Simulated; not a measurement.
# Pd4Lu, r2SCAN: a self-consistent calculation at fixed positions

Program: an electronic-structure code (development build), plane waves with its own PAW datasets. The cell is a known structure type with other elements put in, at an estimated volume. It was generated, and needn't be a real material.

## Input

Lengths are in Å, energies in eV and positions fractional. Keys for the starting density, mixing and convergence are left out.

```yaml
crystal:
  lattice:
    - [2.595808, 4.324207, 0.0]
    - [2.595808, -4.324207, 0.0]
    - [0.0, 0.0, -4.50539]
  atoms:
    - { symbol: Pd, position: [0.5, 0.0, 0.5] }
    - { symbol: Pd, position: [0.0, 0.5, 0.5] }
    - { symbol: Lu, position: [0.0, 0.0, 0.0] }
    - { symbol: Pd, position: [0.333, 0.667, 0.0] }
    - { symbol: Pd, position: [0.667, 0.333, 0.0] }
kpoints:
  mp_grid: { grid: [4, 4, 4], shift: [0.0, 0.0, 0.0] }
magnetization:
  spin_polarized: false
scf:
  occupations: { method: fermi_dirac }
  lower_state_search: "off"
hamiltonian:
  pseudopotentials: { kind: paw }
  xc: r2scan
basis:
  ecutwfc: 500
```

## Result

- Free energy: -42688.4272 eV per cell, -8537.6854 eV per atom (its zero depends on the PAW datasets)
- Energy extrapolated to zero smearing: -42688.3838 eV per cell
- Valence electrons: 97
- k-points at the start of the run: 21
- Spin: not polarised

Electrons near each atom are the smooth valence density's integral over a sphere (radii in Å: Pd 1.40, Lu 1.40). The spheres may overlap, only waves up to 11 Å⁻¹ are summed, and the values aren't ionic charges.

| Atom | Electrons |
|---|---|
| Pd 1 | 17.33 |
| Pd 2 | 17.33 |
| Lu 3 | 22.70 |
| Pd 4 | 17.36 |
| Pd 5 | 17.36 |

Long-wave Fourier components of the smooth valence density, as its integral over the cell times exp(-iG·r), in electrons:

| h k l | d, Å | Re | Im |
|---|---|---|---|
| 0 0 1 | 4.505 | 20.5 | 0.00 |
| 0 1 0 | 4.451 | 5.75 | 0.00 |
| 1 0 0 | 4.451 | 5.75 | 0.00 |
| 1 -1 0 | 4.324 | -23.3 | 0.00 |
| 0 1 1 | 3.167 | 5.61 | 0.00 |
| 0 1 -1 | 3.167 | 5.61 | 0.00 |
| 1 0 1 | 3.167 | 5.61 | 0.00 |
| 1 0 -1 | 3.167 | 5.61 | 0.00 |
| 1 -1 1 | 3.120 | 29.3 | 0.00 |
| 1 -1 -1 | 3.120 | 29.3 | 0.00 |
| 1 1 0 | 2.596 | 15.5 | 0.00 |
| 1 -2 0 | 2.520 | 34.9 | 0.00 |
| 2 -1 0 | 2.520 | 34.9 | 0.00 |
| 0 0 2 | 2.253 | 49.3 | 0.00 |

This state isn't known to be the ground state.
